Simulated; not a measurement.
# Dy2Cs2Se6Zn2Te, r2SCAN: a self-consistent calculation at fixed positions

Program: an electronic-structure code (development build), plane waves with its own PAW datasets. The cell is a crystal's, with a point defect. It was generated, and needn't be a real material.

## Input

Lengths are in Å, energies in eV and positions fractional. Keys for the starting density, mixing and convergence are left out.

```yaml
crystal:
  lattice:
    - [4.377137, 0.122965, -0.102205]
    - [1.953746, -8.061857, -0.12376]
    - [0.270108, -0.10055, -11.473968]
  atoms:
    - { symbol: Dy, position: [0.009092, 0.017385, 0.998716] }
    - { symbol: Dy, position: [0.007433, 0.986471, 0.505729] }
    - { symbol: Cs, position: [0.736177, 0.526596, 0.751302] }
    - { symbol: Cs, position: [0.229607, 0.514432, 0.246389] }
    - { symbol: Se, position: [0.388285, 0.237504, 0.93185] }
    - { symbol: Se, position: [0.626099, 0.75341, 0.437594] }
    - { symbol: Se, position: [0.604194, 0.785636, 0.05339] }
    - { symbol: Se, position: [0.393111, 0.248318, 0.547508] }
    - { symbol: Se, position: [0.031418, 0.883466, 0.754393] }
    - { symbol: Se, position: [0.975, 0.097517, 0.247828] }
    - { symbol: Zn, position: [0.513584, 0.066151, 0.752306] }
    - { symbol: Zn, position: [0.509777, 0.919316, 0.245067] }
    - { symbol: Te, position: [0.235494, 0.622537, 0.987907] }
kpoints:
  mp_grid: { grid: [4, 3, 2], shift: [0.5, 0.0, 0.5] }
magnetization:
  spin_polarized: false
scf:
  occupations: { method: gaussian, width: 0.0247 }
hamiltonian:
  pseudopotentials: { kind: paw }
  xc: r2scan
total_charge: -2
basis:
  ecutwfc: 500
```

## Result

- Free energy: -79112.7481 eV per cell, -6085.5960 eV per atom (its zero depends on the PAW datasets)
- Energy extrapolated to zero smearing: -79112.7335 eV per cell
- Valence electrons: 196
- k-points at the start of the run: 12
- Spin: not polarised

Electrons near each atom are the smooth valence density's integral over a sphere (radii in Å: Dy 1.40, Cs 1.40, Se 1.40, Zn 1.40, Te 1.40). The spheres may overlap, only waves up to 11 Å⁻¹ are summed, and the values aren't ionic charges.

| Atom | Electrons |
|---|---|
| Dy 1 | 17.92 |
| Dy 2 | 17.80 |
| Cs 3 | 6.73 |
| Cs 4 | 6.77 |
| Se 5 | 15.16 |
| Se 6 | 15.12 |
| Se 7 | 15.31 |
| Se 8 | 15.03 |
| Se 9 | 15.16 |
| Se 10 | 15.14 |
| Zn 11 | 11.15 |
| Zn 12 | 11.24 |
| Te 13 | 14.40 |

Long-wave Fourier components of the smooth valence density, as its integral over the cell times exp(-iG·r), in electrons:

| h k l | d, Å | Re | Im |
|---|---|---|---|
| 0 0 1 | 11.463 | 16.3 | 2.00 |
| 0 1 0 | 8.112 | 60.0 | 13.7 |
| 0 1 1 | 6.684 | 5.17 | 6.09 |
| 0 1 -1 | 6.561 | -16.7 | 8.66 |
| 0 0 2 | 5.731 | 27.8 | 5.01 |
| 0 1 2 | 4.725 | -2.50 | 1.48 |
| 0 1 -2 | 4.638 | -1.95 | 7.73 |
| 1 0 0 | 4.280 | -1.58 | -12.1 |
| 1 1 0 | 4.158 | 5.90 | 10.9 |
| 1 0 1 | 4.065 | 8.34 | -13.6 |
| 0 2 0 | 4.056 | 6.34 | -9.33 |
| 1 1 1 | 3.974 | -19.0 | 6.81 |
| 1 0 -1 | 3.956 | -7.12 | -12.2 |
| 0 2 1 | 3.848 | -2.45 | -15.0 |

This state isn't known to be the ground state.
